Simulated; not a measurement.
# La2GePO6, a composed functional: a self-consistent calculation at fixed positions

Program: an electronic-structure code (development build), plane waves with its own PAW datasets. The cell is a known structure type with other elements put in, then strained and with its atoms displaced. It was generated, and needn't be a real material.

## Input

Lengths are in Å, energies in eV and positions fractional. Keys for the starting density, mixing and convergence are left out.

```yaml
crystal:
  lattice:
    - [2.667416, 1.534122, 4.265835]
    - [-2.751267, 1.554558, 4.310531]
    - [-0.024227, -3.141212, 4.306997]
  atoms:
    - { symbol: La, position: [0.74988, 0.75091, 0.759666] }
    - { symbol: Ge, position: [0.520718, 0.498042, 0.500307] }
    - { symbol: P, position: [0.004472, 0.990398, 0.012634] }
    - { symbol: O, position: [0.687239, 0.258193, 0.789886] }
    - { symbol: O, position: [0.786554, 0.694569, 0.261297] }
    - { symbol: O, position: [0.265346, 0.77478, 0.688873] }
    - { symbol: O, position: [0.219125, 0.31232, 0.734421] }
    - { symbol: O, position: [0.713357, 0.210342, 0.333547] }
    - { symbol: O, position: [0.323847, 0.725381, 0.210796] }
    - { symbol: La, position: [0.255699, 0.244174, 0.244989] }
kpoints:
  mp_grid: { grid: [4, 4, 4], shift: [0.0, 0.0, 0.0] }
magnetization:
  spin_polarized: false
scf:
  occupations: { method: fermi_dirac }
  lower_state_search: "off"
hamiltonian:
  pseudopotentials: { kind: paw }
  xc: { exchange: { rpbe: 0.77, slater: 0.23 }, correlation: pbe }
basis:
  ecutwfc: 420
```

## Result

- Free energy: -20814.8188 eV per cell, -2081.4819 eV per atom (its zero depends on the PAW datasets)
- Energy extrapolated to zero smearing: -20814.7626 eV per cell
- Valence electrons: 77
- k-points at the start of the run: 36
- Spin: not polarised

Electrons near each atom are the smooth valence density's integral over a sphere (radii in Å: La 1.40, Ge 1.40, P 1.39, O 0.95). The spheres may overlap, only waves up to 11 Å⁻¹ are summed, and the values aren't ionic charges.

| Atom | Electrons |
|---|---|
| La 1 | 8.34 |
| Ge 2 | 15.92 |
| P 3 | 5.01 |
| O 4 | 5.83 |
| O 5 | 5.85 |
| O 6 | 5.79 |
| O 7 | 5.77 |
| O 8 | 5.82 |
| O 9 | 5.80 |
| La 10 | 8.32 |

Long-wave Fourier components of the smooth valence density, as its integral over the cell times exp(-iG·r), in electrons:

| h k l | d, Å | Re | Im |
|---|---|---|---|
| 0 1 0 | 4.435 | -10.9 | 0.12 |
| 0 0 1 | 4.415 | -10.7 | 0.15 |
| 1 0 0 | 4.369 | -12.4 | 1.35 |
| 1 1 1 | 4.294 | -11.4 | 1.13 |
| 0 1 1 | 3.817 | 11.2 | 0.66 |
| 1 0 1 | 3.781 | 11.2 | -1.00 |
| 1 1 0 | 3.774 | 10.8 | 0.46 |
| 0 1 -1 | 2.715 | 7.84 | 1.10 |
| 1 -1 0 | 2.709 | 8.36 | -1.11 |
| 1 0 -1 | 2.697 | 8.33 | -1.99 |
| 1 2 1 | 2.671 | 9.16 | -0.81 |
| 1 1 2 | 2.664 | 9.51 | -1.45 |
| 2 1 1 | 2.630 | 8.90 | -1.11 |
| 1 -1 1 | 2.311 | -6.24 | 0.62 |

This state isn't known to be the ground state.
